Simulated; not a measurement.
# Cl3Al12, r2SCAN: a self-consistent calculation at fixed positions

Program: an electronic-structure code (development build), plane waves with its own PAW datasets. The cell is a known structure type with other elements put in, then strained and with its atoms displaced. It was generated, and needn't be a real material.

## Input

Lengths are in Å, energies in eV and positions fractional. Keys for the starting density, mixing and convergence are left out.

```yaml
crystal:
  lattice:
    - [5.491911, 0.153834, 0.066432]
    - [2.486259, -9.242876, 0.055641]
    - [0.913647, 0.040355, -5.320451]
  atoms:
    - { symbol: Cl, position: [0.282444, 0.259781, 0.233472] }
    - { symbol: Cl, position: [0.564891, 0.725561, 0.185525] }
    - { symbol: Al, position: [0.26752, 0.991952, 0.995384] }
    - { symbol: Cl, position: [0.771923, 0.005346, 0.849584] }
    - { symbol: Al, position: [0.637211, 0.994353, 0.353304] }
    - { symbol: Al, position: [0.827504, 0.24102, 0.069509] }
    - { symbol: Al, position: [0.055677, 0.764946, 0.094773] }
    - { symbol: Al, position: [0.447199, 0.241861, 0.666447] }
    - { symbol: Al, position: [0.68785, 0.766482, 0.671806] }
    - { symbol: Al, position: [0.021953, 0.157607, 0.536298] }
    - { symbol: Al, position: [0.155621, 0.846269, 0.540129] }
    - { symbol: Al, position: [0.830968, 0.467995, 0.439371] }
    - { symbol: Al, position: [0.299525, 0.532301, 0.442738] }
    - { symbol: Al, position: [0.001264, 0.490279, 0.941513] }
    - { symbol: Al, position: [0.477861, 0.504634, 0.93213] }
kpoints:
  mp_grid: { grid: [4, 2, 4], shift: [0.0, 0.0, 0.5] }
magnetization:
  spin_polarized: false
scf:
  occupations: { method: gaussian, width: 0.0997 }
  lower_state_search: "off"
hamiltonian:
  pseudopotentials: { kind: paw }
  xc: r2scan
basis:
  ecutwfc: 500
```

## Result

- Free energy: -9729.8040 eV per cell, -648.6536 eV per atom (its zero depends on the PAW datasets)
- Energy extrapolated to zero smearing: -9729.7836 eV per cell
- Valence electrons: 57
- k-points at the start of the run: 16
- Spin: not polarised

Electrons near each atom are the smooth valence density's integral over a sphere (radii in Å: Cl 1.28, Al 1.40). The spheres may overlap, only waves up to 11 Å⁻¹ are summed, and the values aren't ionic charges.

| Atom | Electrons |
|---|---|
| Cl 1 | 6.35 |
| Cl 2 | 6.30 |
| Al 3 | 1.87 |
| Cl 4 | 6.35 |
| Al 5 | 1.91 |
| Al 6 | 1.90 |
| Al 7 | 1.94 |
| Al 8 | 1.88 |
| Al 9 | 1.89 |
| Al 10 | 2.02 |
| Al 11 | 1.92 |
| Al 12 | 1.93 |
| Al 13 | 1.94 |
| Al 14 | 1.99 |
| Al 15 | 1.98 |

Long-wave Fourier components of the smooth valence density, as its integral over the cell times exp(-iG·r), in electrons:

| h k l | d, Å | Re | Im |
|---|---|---|---|
| 0 1 0 | 9.309 | 3.68 | -0.19 |
| 0 0 1 | 5.331 | 4.49 | -5.17 |
| 1 0 0 | 5.279 | -3.47 | 1.67 |
| 1 1 0 | 5.128 | -4.11 | 1.36 |
| 0 2 0 | 4.654 | -3.10 | -0.57 |
| 0 1 -1 | 4.638 | 1.68 | -3.12 |
| 0 1 1 | 4.614 | 1.53 | 5.68 |
| 1 -1 0 | 4.196 | 6.48 | 7.04 |
| 1 0 1 | 4.080 | -6.74 | 6.64 |
| 1 1 1 | 4.001 | -5.76 | 5.63 |
| 1 2 0 | 3.976 | 5.39 | 7.21 |
| 1 -1 1 | 3.518 | 0.59 | -1.28 |
| 0 2 -1 | 3.516 | 1.29 | -10.1 |
| 0 2 1 | 3.496 | 0.43 | 9.20 |

This state isn't known to be the ground state.
